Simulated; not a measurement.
# TiB2, r2SCAN: a self-consistent calculation at fixed positions

Program: an electronic-structure code (development build), plane waves with its own PAW datasets. The cell is strained, with displaced atoms. It was generated, and needn't be a real material.

## Input

Lengths are in Å, energies in eV and positions fractional. Keys for the starting density, mixing and convergence are left out.

```yaml
crystal:
  lattice:
    - [1.540734, 2.733901, 0.005469]
    - [-1.491695, 2.705589, -0.057704]
    - [0.067482, -0.032214, 3.268463]
  atoms:
    - { symbol: Ti, position: [0.970243, 0.047698, 0.056493] }
    - { symbol: B, position: [0.332219, 0.331435, 0.49011] }
    - { symbol: B, position: [0.705257, 0.669472, 0.508587] }
kpoints:
  mp_grid: { grid: [7, 7, 6], shift: [0.5, 0.0, 0.0] }
magnetization:
  spin_polarized: false
scf:
  occupations: { method: fermi_dirac }
  lower_state_search: "off"
hamiltonian:
  pseudopotentials: { kind: paw }
  xc: r2scan
basis:
  ecutwfc: 500
```

## Result

- Free energy: -2820.1885 eV per cell, -940.0628 eV per atom (its zero depends on the PAW datasets)
- Energy extrapolated to zero smearing: -2820.1801 eV per cell
- Valence electrons: 18
- k-points at the start of the run: 148
- Spin: not polarised

Electrons near each atom are the smooth valence density's integral over a sphere (radii in Å: Ti 1.40, B 1.15). The spheres may overlap, only waves up to 11 Å⁻¹ are summed, and the values aren't ionic charges.

| Atom | Electrons |
|---|---|
| Ti 1 | 11.37 |
| B 2 | 3.39 |
| B 3 | 3.38 |

Long-wave Fourier components of the smooth valence density, as its integral over the cell times exp(-iG·r), in electrons:

| h k l | d, Å | Re | Im |
|---|---|---|---|
| 0 0 1 | 3.266 | 4.15 | -2.80 |
| 1 1 0 | 2.719 | 5.13 | -0.57 |
| 1 0 0 | 2.668 | 5.56 | 1.35 |
| 0 1 0 | 2.626 | 5.06 | -1.93 |
| 1 1 -1 | 2.111 | 5.75 | 1.14 |
| 1 0 1 | 2.094 | 5.40 | -0.90 |
| 0 1 -1 | 2.094 | 5.77 | 0.28 |
| 1 1 1 | 2.069 | 5.27 | -2.34 |
| 1 0 -1 | 2.040 | 4.63 | 2.43 |
| 0 1 1 | 2.002 | 4.20 | -2.85 |
| 0 0 2 | 1.633 | 3.01 | -2.22 |
| 2 1 0 | 1.569 | 3.39 | 0.19 |
| 1 2 0 | 1.543 | 3.02 | -1.25 |
| 1 -1 0 | 1.515 | 2.70 | 1.39 |

This state isn't known to be the ground state.
